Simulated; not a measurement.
# P2Cd2CuO8, r2SCAN: a self-consistent calculation at fixed positions

Program: an electronic-structure code (development build), plane waves with its own PAW datasets. The cell is a crystal's, with a point defect. It was generated, and needn't be a real material. It carries a charge of +2 e.

## Input

Lengths are in Å, energies in eV and positions fractional. Keys for the starting density, mixing and convergence are left out.

```yaml
crystal:
  lattice:
    - [4.896404, 0.009135, 0.015764]
    - [1.964641, 5.397279, 0.015092]
    - [0.463696, 1.84701, 6.609387]
  atoms:
    - { symbol: P, position: [0.987007, 0.991776, 0.019288] }
    - { symbol: Cd, position: [0.315912, 0.276258, 0.339428] }
    - { symbol: Cd, position: [0.694102, 0.763212, 0.69481] }
    - { symbol: Cu, position: [0.359482, 0.28321, 0.769852] }
    - { symbol: P, position: [0.61754, 0.690223, 0.224816] }
    - { symbol: O, position: [0.767118, 0.412189, 0.32153] }
    - { symbol: O, position: [0.224249, 0.610152, 0.632984] }
    - { symbol: O, position: [0.306661, 0.673357, 0.150809] }
    - { symbol: O, position: [0.710099, 0.326143, 0.804439] }
    - { symbol: O, position: [0.237761, 0.204073, 0.982227] }
    - { symbol: O, position: [0.70036, 0.823722, 0.989393] }
    - { symbol: O, position: [0.391052, 0.109992, 0.637399] }
    - { symbol: O, position: [0.610754, 0.879973, 0.343638] }
kpoints:
  mp_grid: { grid: [4, 4, 3], shift: [0.0, 0.5, 0.5] }
magnetization:
  spin_polarized: false
scf:
  occupations: { method: fermi_dirac }
  lower_state_search: "off"
hamiltonian:
  pseudopotentials: { kind: paw }
  xc: r2scan
total_charge: 2
basis:
  ecutwfc: 500
```

## Result

- Free energy: -29235.6591 eV per cell, -2248.8969 eV per atom (its zero depends on the PAW datasets)
- Energy extrapolated to zero smearing: -29235.5582 eV per cell
- Valence electrons: 115
- k-points at the start of the run: 24
- Spin: not polarised

Electrons near each atom are the smooth valence density's integral over a sphere (radii in Å: P 1.39, Cd 1.40, Cu 1.40, O 0.95). The spheres may overlap, only waves up to 11 Å⁻¹ are summed, and the values aren't ionic charges.

| Atom | Electrons |
|---|---|
| P 1 | 4.12 |
| Cd 2 | 18.57 |
| Cd 3 | 18.64 |
| Cu 4 | 22.00 |
| P 5 | 8.76 |
| O 6 | 5.85 |
| O 7 | 5.42 |
| O 8 | 5.71 |
| O 9 | 5.43 |
| O 10 | 5.77 |
| O 11 | 5.76 |
| O 12 | 6.01 |
| O 13 | 5.86 |

Long-wave Fourier components of the smooth valence density, as the integral over the cell of the density times exp(-iG·r), in electrons:

| h k l | d, Å | Re | Im |
|---|---|---|---|
| 0 0 1 | 6.605 | -5.97 | 15.4 |
| 0 1 0 | 5.192 | -4.71 | -12.7 |
| 0 1 1 | 4.755 | 3.29 | 3.48 |
| 1 0 0 | 4.596 | -33.1 | -9.91 |
| 1 1 0 | 4.223 | -42.4 | 12.8 |
| 1 1 1 | 3.922 | 2.03 | -15.7 |
| 1 0 -1 | 3.822 | 13.7 | 9.20 |
| 1 0 1 | 3.725 | 0.36 | -6.02 |
| 0 1 -1 | 3.632 | 5.02 | -0.21 |
| 0 0 2 | 3.302 | -33.2 | 5.35 |
| 1 1 -1 | 3.279 | 18.3 | 8.56 |
| 0 1 2 | 3.207 | 42.9 | 7.22 |
| 1 -1 0 | 2.978 | 34.0 | -1.52 |
| 1 -1 -1 | 2.910 | -4.98 | -8.95 |

This state isn't known to be the ground state.
